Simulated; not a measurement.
# CAlSiBPH4Cl3, a composed functional: a self-consistent calculation at fixed positions

Program: an electronic-structure code (development build), plane waves with its own PAW datasets. The system is an isolated atom, molecule or cluster in a periodic box.

## Input

Lengths are in Å, energies in eV and positions fractional. Keys for the starting density, mixing and convergence are left out.

```yaml
crystal:
  lattice:
    - [12.001049, 0.0, 0.0]
    - [0.0, 12.321575, 0.0]
    - [0.0, 0.0, 13.609733]
  atoms:
    - { symbol: C, position: [0.496030467, 0.437077319, 0.643496981] }
    - { symbol: Al, position: [0.53249065, 0.560827208, 0.569924711] }
    - { symbol: Si, position: [0.491150026, 0.576006447, 0.406096301] }
    - { symbol: B, position: [0.543446461, 0.449921798, 0.33756587] }
    - { symbol: P, position: [0.593032576, 0.338941406, 0.273559825] }
    - { symbol: H, position: [0.567396219, 0.385055755, 0.641966709] }
    - { symbol: H, position: [0.495797062, 0.453540514, 0.726440175] }
    - { symbol: Cl, position: [0.36014183, 0.38526685, 0.610379391] }
    - { symbol: Cl, position: [0.63054997, 0.697840897, 0.643640073] }
    - { symbol: H, position: [0.538071113, 0.669766635, 0.364566028] }
    - { symbol: Cl, position: [0.310229225, 0.583295243, 0.391841888] }
    - { symbol: H, position: [0.689770775, 0.302159103, 0.322147047] }
kpoints:
  mp_grid: { grid: [1, 1, 1], shift: [0.0, 0.0, 0.0] }
magnetization:
  spin_polarized: false
scf:
  occupations: { method: gaussian, width: 0.0315 }
  lower_state_search: "off"
hamiltonian:
  pseudopotentials: { kind: paw }
  xc: { exchange: b88, correlation: lda }
basis:
  ecutwfc: 420
```

## Result

- Free energy: -5770.9796 eV per cell, -480.9150 eV per atom (its zero depends on the PAW datasets)
- Energy extrapolated to zero smearing: -5770.9796 eV per cell
- Valence electrons: 44
- k-points at the start of the run: 1
- Spin: not polarised

Electrons near each atom are the smooth valence density's integral over a sphere (radii in Å: C 1.06, Al 1.40, Si 1.40, B 1.15, P 1.39, H 0.66, Cl 1.28). The spheres may overlap, only waves up to 11 Å⁻¹ are summed, and the values aren't ionic charges.

| Atom | Electrons |
|---|---|
| C 1 | 4.35 |
| Al 2 | 2.43 |
| Si 3 | 4.01 |
| B 4 | 2.92 |
| P 5 | 4.88 |
| H 6 | 0.90 |
| H 7 | 0.82 |
| Cl 8 | 6.30 |
| Cl 9 | 6.19 |
| H 10 | 0.79 |
| Cl 11 | 6.22 |
| H 12 | 0.73 |

Long-wave Fourier components of the smooth valence density, as its integral over the cell times exp(-iG·r), in electrons:

| h k l | d, Å | Re | Im |
|---|---|---|---|
| 0 0 1 | 13.610 | -26.6 | 0.45 |
| 0 1 0 | 12.322 | -29.9 | 0.69 |
| 1 0 0 | 12.001 | -31.2 | -1.50 |
| 0 1 1 | 9.134 | 16.4 | -2.43 |
| 0 1 -1 | 9.134 | 21.2 | -3.65 |
| 1 0 1 | 9.001 | 17.5 | 2.67 |
| 1 0 -1 | 9.001 | 19.3 | 5.25 |
| 1 1 0 | 8.597 | 19.7 | 5.36 |
| 1 -1 0 | 8.597 | 23.4 | 3.92 |
| 1 1 1 | 7.268 | -8.78 | -12.6 |
| 1 1 -1 | 7.268 | -13.0 | 6.11 |
| 1 -1 1 | 7.268 | -17.1 | 4.33 |
| 1 -1 -1 | 7.268 | -13.9 | -17.0 |
| 0 0 2 | 6.805 | -4.25 | -4.31 |

This state isn't known to be the ground state.
